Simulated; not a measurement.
# Nb2La3N6, a composed functional: a self-consistent calculation at fixed positions

Program: an electronic-structure code (development build), plane waves with its own PAW datasets. The cell is strained, with displaced atoms. It was generated, and needn't be a real material.

## Input

Lengths are in Å, energies in eV and positions fractional. Keys for the starting density, mixing and convergence are left out.

```yaml
crystal:
  lattice:
    - [0.072333, 4.076332, -0.016797]
    - [4.061924, 0.072333, 0.047681]
    - [1.949069, 2.115922, -10.155627]
  atoms:
    - { symbol: Nb, position: [0.404004, 0.396931, 0.206719] }
    - { symbol: Nb, position: [0.588105, 0.616618, 0.799918] }
    - { symbol: La, position: [0.997839, 0.999653, 0.004996] }
    - { symbol: La, position: [0.850401, 0.829003, 0.362989] }
    - { symbol: La, position: [0.173823, 0.177036, 0.6364] }
    - { symbol: "N", position: [0.314336, 0.301734, 0.404775] }
    - { symbol: "N", position: [0.682219, 0.696444, 0.60423] }
    - { symbol: "N", position: [0.921741, 0.424739, 0.167726] }
    - { symbol: "N", position: [0.436639, 0.918175, 0.167541] }
    - { symbol: "N", position: [0.095583, 0.574748, 0.830589] }
    - { symbol: "N", position: [0.590173, 0.073652, 0.819896] }
kpoints:
  mp_grid: { grid: [5, 5, 2], shift: [0.0, 0.0, 0.0] }
magnetization:
  spin_polarized: false
scf:
  occupations: { method: fermi_dirac, width: 0.0625 }
  lower_state_search: "off"
hamiltonian:
  pseudopotentials: { kind: paw }
  xc: { exchange: { rpw86: 0.31, pbe: 0.69 }, correlation: vwn5 }
basis:
  ecutwfc: 420
```

## Result

- Free energy: -30587.1124 eV per cell, -2780.6466 eV per atom (its zero depends on the PAW datasets)
- Energy extrapolated to zero smearing: -30587.0858 eV per cell
- Valence electrons: 89
- k-points at the start of the run: 26
- Spin: not polarised

Electrons near each atom are the smooth valence density's integral over a sphere (radii in Å: Nb 1.40, La 1.40, N 1.02). The spheres may overlap, only waves up to 11 Å⁻¹ are summed, and the values aren't ionic charges.

| Atom | Electrons |
|---|---|
| Nb 1 | 11.89 |
| Nb 2 | 12.09 |
| La 3 | 8.27 |
| La 4 | 8.25 |
| La 5 | 8.27 |
| N 6 | 4.89 |
| N 7 | 4.88 |
| N 8 | 4.99 |
| N 9 | 5.00 |
| N 10 | 5.00 |
| N 11 | 5.05 |

Long-wave Fourier components of the smooth valence density, as its integral over the cell times exp(-iG·r), in electrons:

| h k l | d, Å | Re | Im |
|---|---|---|---|
| 0 0 1 | 10.169 | 5.36 | -0.03 |
| 0 0 2 | 5.084 | -18.5 | -0.41 |
| 1 0 1 | 4.002 | -4.98 | -0.47 |
| 0 1 0 | 3.999 | -4.64 | 0.64 |
| 1 0 0 | 3.988 | -5.86 | -0.57 |
| 0 1 1 | 3.963 | -6.47 | 1.14 |
| 0 1 -1 | 3.519 | 7.37 | 0.47 |
| 1 0 2 | 3.506 | 8.89 | 0.07 |
| 1 0 -1 | 3.479 | 6.09 | 1.49 |
| 0 1 2 | 3.447 | 5.86 | -0.96 |
| 0 0 3 | 3.390 | -11.6 | -0.90 |
| 1 1 1 | 2.928 | 17.8 | -0.91 |
| 0 1 -2 | 2.908 | 15.9 | -0.07 |
| 1 0 3 | 2.891 | 17.2 | -0.31 |

This state isn't known to be the ground state.
